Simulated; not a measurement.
# K2In2Te4, HSE06: a self-consistent calculation at fixed positions

Program: an electronic-structure code (development build), plane waves with its own PAW datasets. The cell is a known structure type with other elements put in, then strained and with its atoms displaced. It was generated, and needn't be a real material.

## Input

Lengths are in Å, energies in eV and positions fractional. Keys for the starting density, mixing and convergence are left out.

```yaml
crystal:
  lattice:
    - [-4.592492, 4.360314, 4.212376]
    - [4.209426, -4.326963, 3.735244]
    - [4.595315, 4.329786, -4.174162]
  atoms:
    - { symbol: K, position: [0.249883, 0.257171, 0.003488] }
    - { symbol: K, position: [0.759499, 0.762825, 0.012712] }
    - { symbol: In, position: [0.738477, 0.251365, 0.505975] }
    - { symbol: In, position: [0.212215, 0.722179, 0.469853] }
    - { symbol: Te, position: [0.696783, 0.172714, 0.855746] }
    - { symbol: Te, position: [0.185651, 0.319909, 0.513925] }
    - { symbol: Te, position: [0.32047, 0.809301, 0.132481] }
    - { symbol: Te, position: [0.822345, 0.678031, 0.507418] }
kpoints:
  mp_grid: { grid: [2, 2, 2], shift: [0, 0, 0] }
magnetization:
  spin_polarized: false
scf:
  occupations: { method: gaussian, width: 0.2008 }
hamiltonian:
  pseudopotentials: { kind: paw }
  xc: hse06
basis:
  ecutwfc: 420
```

## Result

The hybrid ran on the mesh above. Its free energy and density were then corrected to a 3×3×3 mesh, by adding the change that a PBE run showed between the two meshes.

- Free energy: -42223.8985 eV per cell, -5277.9873 eV per atom (its zero depends on the PAW datasets)
- Valence electrons: 108
- k-points at the start of the run: 8
- Spin: not polarised

Electrons near each atom are the smooth valence density's integral over a sphere (radii in Å: K 1.40, In 1.40, Te 1.40). The spheres may overlap, only waves up to 11 Å⁻¹ are summed, and the values aren't ionic charges.

| Atom | Electrons |
|---|---|
| K 1 | 7.81 |
| K 2 | 7.81 |
| In 3 | 11.27 |
| In 4 | 11.21 |
| Te 5 | 14.06 |
| Te 6 | 14.07 |
| Te 7 | 14.06 |
| Te 8 | 14.09 |

Long-wave Fourier components of the smooth valence density, as the integral over the cell of the density times exp(-iG·r), in electrons:

| h k l | d, Å | Re | Im |
|---|---|---|---|
| 1 0 -1 | 6.187 | 1.45 | -1.60 |
| 0 0 1 | 6.178 | -16.8 | 0.12 |
| 1 -1 0 | 6.170 | -16.9 | 1.47 |
| 1 0 0 | 5.878 | 3.25 | 0.53 |
| 0 1 -1 | 5.828 | -1.04 | 0.62 |
| 0 1 0 | 5.612 | -2.12 | 0.34 |
| 1 -1 -1 | 4.387 | 2.18 | 2.66 |
| 1 -1 1 | 4.345 | -0.30 | 5.28 |
| 1 1 -1 | 3.959 | 16.1 | -2.13 |
| 2 -1 -1 | 3.643 | -32.5 | 1.89 |
| 1 0 -2 | 3.634 | 28.2 | -1.68 |
| 2 -1 0 | 3.566 | 27.3 | -2.70 |
| 0 1 -2 | 3.546 | -27.3 | -1.03 |
| 2 0 -1 | 3.452 | -2.38 | 7.22 |

This state isn't known to be the ground state.
